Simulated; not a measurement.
# O4Cl2Bi2Ba2, r2SCAN: a self-consistent calculation at fixed positions

Program: an electronic-structure code (development build), plane waves with its own PAW datasets. The cell is a slab in vacuum. It was generated, and needn't be a real material.

## Input

Lengths are in Å, energies in eV and positions fractional. Keys for the starting density, mixing and convergence are left out.

```yaml
crystal:
  lattice:
    - [12.404171, 0.0, 0.0]
    - [-1.331395, -7.049221, 0.0]
    - [0.0, 0.0, 19.10589951]
  atoms:
    - { symbol: O, position: [0.930918, 0.054918, 0.49298459] }
    - { symbol: O, position: [0.633622, 0.123796, 0.55139848] }
    - { symbol: O, position: [0.430026, 0.054818, 0.49128186] }
    - { symbol: O, position: [0.132896, 0.121672, 0.55511124] }
    - { symbol: Cl, position: [0.329179, 0.530175, 0.45925731] }
    - { symbol: Cl, position: [0.031694, 0.58587, 0.52147526] }
    - { symbol: Bi, position: [0.267836, 0.965057, 0.54015037] }
    - { symbol: Bi, position: [0.090529, 0.141086, 0.44488876] }
    - { symbol: Ba, position: [0.801972, 0.266588, 0.49523436] }
    - { symbol: Ba, position: [0.555382, 0.846867, 0.48501946] }
kpoints:
  mp_grid: { grid: [2, 3, 1], shift: [0.5, 0.0, 0.0] }
magnetization:
  spin_polarized: false
scf:
  occupations: { method: fermi_dirac }
  lower_state_search: "off"
hamiltonian:
  pseudopotentials: { kind: paw }
  xc: r2scan
efield:
  axis: 3
  dipole_correction: true
basis:
  ecutwfc: 500
```

## Result

- Free energy: -41191.6335 eV per cell, -4119.1633 eV per atom (its zero depends on the PAW datasets)
- Energy extrapolated to zero smearing: -41191.5776 eV per cell
- Valence electrons: 88
- k-points at the start of the run: 3
- Spin: not polarised

Electrons near each atom are the smooth valence density's integral over a sphere (radii in Å: O 0.95, Cl 1.28, Bi 1.40, Ba 1.40). The spheres may overlap, only waves up to 11 Å⁻¹ are summed, and the values aren't ionic charges.

| Atom | Electrons |
|---|---|
| O 1 | 5.54 |
| O 2 | 5.53 |
| O 3 | 5.51 |
| O 4 | 5.51 |
| Cl 5 | 6.15 |
| Cl 6 | 6.12 |
| Bi 7 | 12.60 |
| Bi 8 | 12.64 |
| Ba 9 | 7.42 |
| Ba 10 | 7.43 |

Long-wave Fourier components of the smooth valence density, as the integral over the cell of the density times exp(-iG·r), in electrons:

| h k l | d, Å | Re | Im |
|---|---|---|---|
| 0 0 1 | 19.106 | -84.1 | 0.26 |
| 1 0 0 | 12.189 | 8.21 | -17.6 |
| 1 0 1 | 10.276 | -7.64 | 14.6 |
| 1 0 -1 | 10.276 | -7.42 | 18.0 |
| 0 0 2 | 9.553 | 73.4 | -0.69 |
| 1 0 2 | 7.519 | 5.69 | -9.66 |
| 1 0 -2 | 7.519 | 5.69 | -15.5 |
| 0 1 0 | 7.049 | 31.9 | -16.3 |
| 1 -1 0 | 6.662 | -5.67 | 4.86 |
| 0 1 1 | 6.613 | -31.6 | 18.5 |
| 0 1 -1 | 6.613 | -29.3 | 12.2 |
| 0 0 3 | 6.369 | -58.1 | 1.30 |
| 1 -1 1 | 6.290 | 12.8 | -10.4 |
| 1 -1 -1 | 6.290 | -0.56 | 1.16 |

This state isn't known to be the ground state.
